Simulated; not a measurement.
# S8Mo6Yb, PBE: a self-consistent calculation at fixed positions

Program: an electronic-structure code (development build), plane waves with its own PAW datasets. The cell is strained, with displaced atoms. It was generated, and needn't be a real material.

## Input

Lengths are in Å, energies in eV and positions fractional. Keys for the starting density, mixing and convergence are left out.

```yaml
crystal:
  lattice:
    - [6.408687, 0.028968, 0.013969]
    - [0.09898, 6.403325, -0.00255]
    - [0.084294, 0.066812, 6.388767]
  atoms:
    - { symbol: S, position: [0.221461, 0.240362, 0.222369] }
    - { symbol: S, position: [0.751424, 0.777281, 0.768579] }
    - { symbol: S, position: [0.357575, 0.134431, 0.745864] }
    - { symbol: S, position: [0.747879, 0.346931, 0.130535] }
    - { symbol: S, position: [0.133959, 0.753304, 0.386837] }
    - { symbol: S, position: [0.634492, 0.881058, 0.257008] }
    - { symbol: S, position: [0.263679, 0.617125, 0.864208] }
    - { symbol: S, position: [0.867912, 0.241874, 0.623214] }
    - { symbol: Mo, position: [0.221395, 0.430383, 0.553685] }
    - { symbol: Mo, position: [0.569305, 0.249393, 0.412121] }
    - { symbol: Mo, position: [0.405007, 0.550409, 0.222607] }
    - { symbol: Mo, position: [0.763243, 0.583364, 0.452251] }
    - { symbol: Mo, position: [0.445597, 0.785688, 0.600826] }
    - { symbol: Mo, position: [0.560756, 0.422578, 0.788388] }
    - { symbol: Yb, position: [0.999337, 0.004533, 0.010422] }
kpoints:
  mp_grid: { grid: [3, 3, 3], shift: [0.5, 0.5, 0.0] }
magnetization:
  spin_polarized: false
scf:
  occupations: { method: fermi_dirac }
  lower_state_search: "off"
hamiltonian:
  pseudopotentials: { kind: paw }
  xc: pbe
basis:
  ecutwfc: 420
```

## Result

- Free energy: -50758.9478 eV per cell, -3383.9299 eV per atom (its zero depends on the PAW datasets)
- Energy extrapolated to zero smearing: -50758.7931 eV per cell
- Valence electrons: 156
- k-points at the start of the run: 14
- Spin: not polarised

Electrons near each atom are the smooth valence density's integral over a sphere (radii in Å: S 1.32, Mo 1.40, Yb 1.40). The spheres may overlap, only waves up to 11 Å⁻¹ are summed, and the values aren't ionic charges.

| Atom | Electrons |
|---|---|
| S 1 | 5.61 |
| S 2 | 5.64 |
| S 3 | 5.66 |
| S 4 | 5.67 |
| S 5 | 5.61 |
| S 6 | 5.50 |
| S 7 | 5.80 |
| S 8 | 5.55 |
| Mo 9 | 13.20 |
| Mo 10 | 13.32 |
| Mo 11 | 13.12 |
| Mo 12 | 13.07 |
| Mo 13 | 13.19 |
| Mo 14 | 13.16 |
| Yb 15 | 22.05 |

Long-wave Fourier components of the smooth valence density, as the integral over the cell of the density times exp(-iG·r), in electrons:

| h k l | d, Å | Re | Im |
|---|---|---|---|
| 1 0 0 | 6.407 | -18.2 | -1.08 |
| 0 1 0 | 6.402 | -17.4 | -3.04 |
| 0 0 1 | 6.389 | -16.1 | 0.04 |
| 1 1 0 | 4.574 | 30.4 | 3.12 |
| 1 0 1 | 4.559 | 26.9 | -4.53 |
| 0 1 1 | 4.545 | 25.9 | -2.20 |
| 0 1 -1 | 4.500 | 29.6 | -2.32 |
| 1 0 -1 | 4.490 | 24.0 | 2.15 |
| 1 -1 0 | 4.484 | 27.3 | 3.21 |
| 1 1 1 | 3.751 | 32.2 | -2.17 |
| 1 1 -1 | 3.688 | 20.9 | 3.33 |
| 1 -1 1 | 3.677 | 22.5 | -0.15 |
| 1 -1 -1 | 3.664 | 23.3 | 2.35 |
| 2 0 0 | 3.203 | 8.87 | -1.11 |

This state isn't known to be the ground state.
